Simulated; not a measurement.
# Mg2Sb2Ba, PBE: a self-consistent calculation at fixed positions

Program: an electronic-structure code (development build), plane waves with its own PAW datasets. The cell is strained, with displaced atoms. It was generated, and needn't be a real material.

## Input

Lengths are in Å, energies in eV and positions fractional. Keys for the starting density, mixing and convergence are left out.

```yaml
crystal:
  lattice:
    - [2.448281, 4.053884, -0.061349]
    - [-2.247637, 3.938042, -0.196541]
    - [0.229571, -0.252837, 8.041809]
  atoms:
    - { symbol: Mg, position: [0.375131, 0.323798, 0.622783] }
    - { symbol: Mg, position: [0.67393, 0.64721, 0.369804] }
    - { symbol: Sb, position: [0.324723, 0.336315, 0.273083] }
    - { symbol: Sb, position: [0.637942, 0.684988, 0.720364] }
    - { symbol: Ba, position: [0.005014, 0.993446, 0.001388] }
kpoints:
  mp_grid: { grid: [4, 5, 3], shift: [0.5, 0.0, 0.0] }
magnetization:
  spin_polarized: false
scf:
  occupations: { method: fermi_dirac, width: 0.0798 }
  lower_state_search: "off"
hamiltonian:
  pseudopotentials: { kind: paw }
  xc: pbe
basis:
  ecutwfc: 420
```

## Result

- Free energy: -22769.4746 eV per cell, -4553.8949 eV per atom (its zero depends on the PAW datasets)
- Energy extrapolated to zero smearing: -22769.4744 eV per cell
- Valence electrons: 60
- k-points at the start of the run: 30
- Spin: not polarised

Electrons near each atom are the smooth valence density's integral over a sphere (radii in Å: Mg 1.40, Sb 1.40, Ba 1.40). The spheres may overlap, only waves up to 11 Å⁻¹ are summed, and the values aren't ionic charges.

| Atom | Electrons |
|---|---|
| Mg 1 | 9.04 |
| Mg 2 | 8.99 |
| Sb 3 | 13.33 |
| Sb 4 | 13.35 |
| Ba 5 | 7.38 |

Long-wave Fourier components of the smooth valence density, as its integral over the cell times exp(-iG·r), in electrons:

| h k l | d, Å | Re | Im |
|---|---|---|---|
| 0 0 1 | 8.019 | -9.30 | -0.46 |
| 1 0 0 | 4.135 | -16.3 | -0.19 |
| 0 0 2 | 4.009 | -15.9 | -0.97 |
| 1 1 0 | 3.986 | -11.4 | -0.13 |
| 0 1 0 | 3.950 | -13.1 | 0.14 |
| 1 0 1 | 3.704 | 4.66 | -4.28 |
| 1 1 -1 | 3.667 | 2.48 | -1.62 |
| 0 1 -1 | 3.666 | 20.8 | -1.76 |
| 1 0 -1 | 3.648 | 21.0 | 2.17 |
| 1 1 1 | 3.479 | 17.1 | 1.61 |
| 0 1 1 | 3.432 | 2.86 | 2.53 |
| 0 1 -2 | 2.938 | 17.9 | 0.47 |
| 1 1 -2 | 2.925 | 3.43 | 1.63 |
| 1 0 2 | 2.906 | 5.76 | 3.23 |

This state isn't known to be the ground state.
